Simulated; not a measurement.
# H2BaRh2, PBE: a self-consistent calculation at fixed positions

Program: an electronic-structure code (development build), plane waves with its own PAW datasets. The cell is a known structure type with other elements put in, then strained and with its atoms displaced. It was generated, and needn't be a real material.

## Input

Lengths are in Å, energies in eV and positions fractional. Keys for the starting density, mixing and convergence are left out.

```yaml
crystal:
  lattice:
    - [2.198154, 3.788661, 0.009938]
    - [-2.209221, 3.795051, 0.003728]
    - [0.006718, 0.008536, 4.757537]
  atoms:
    - { symbol: H, position: [0.344244, 0.313421, 0.105362] }
    - { symbol: H, position: [0.630843, 0.697658, 0.923222] }
    - { symbol: Ba, position: [0.965236, 0.024296, 0.999871] }
    - { symbol: Rh, position: [0.35116, 0.34862, 0.485717] }
    - { symbol: Rh, position: [0.676105, 0.67928, 0.546445] }
kpoints:
  mp_grid: { grid: [5, 5, 4], shift: [0.5, 0.5, 0.0] }
magnetization:
  spin_polarized: false
scf:
  occupations: { method: fermi_dirac }
  lower_state_search: "off"
hamiltonian:
  pseudopotentials: { kind: paw }
  xc: pbe
basis:
  ecutwfc: 420
```

## Result

- Free energy: -18786.8099 eV per cell, -3757.3620 eV per atom (its zero depends on the PAW datasets)
- Energy extrapolated to zero smearing: -18786.7263 eV per cell
- Valence electrons: 46
- k-points at the start of the run: 51
- Spin: not polarised

Electrons near each atom are the smooth valence density's integral over a sphere (radii in Å: H 0.66, Ba 1.40, Rh 1.40). The spheres may overlap, only waves up to 11 Å⁻¹ are summed, and the values aren't ionic charges.

| Atom | Electrons |
|---|---|
| H 1 | 0.63 |
| H 2 | 0.64 |
| Ba 3 | 7.44 |
| Rh 4 | 16.22 |
| Rh 5 | 16.23 |

Long-wave Fourier components of the smooth valence density, as its integral over the cell times exp(-iG·r), in electrons:

| h k l | d, Å | Re | Im |
|---|---|---|---|
| 0 0 1 | 4.758 | -19.7 | 2.65 |
| 0 1 0 | 3.815 | -8.39 | 0.38 |
| 1 0 0 | 3.806 | -9.26 | 2.12 |
| 1 1 0 | 3.792 | -7.51 | 2.32 |
| 1 0 1 | 2.978 | 9.24 | -0.61 |
| 0 1 -1 | 2.977 | 17.7 | -0.31 |
| 0 1 1 | 2.975 | 9.11 | -1.69 |
| 1 1 1 | 2.970 | 16.3 | -3.43 |
| 1 0 -1 | 2.966 | 17.5 | 0.92 |
| 1 1 -1 | 2.960 | 8.19 | -0.36 |
| 0 0 2 | 2.379 | 17.8 | -3.24 |
| 1 -1 0 | 2.204 | 17.6 | 0.67 |
| 1 2 0 | 2.196 | 17.1 | -4.03 |
| 2 1 0 | 2.190 | 17.0 | -3.35 |

This state isn't known to be the ground state.
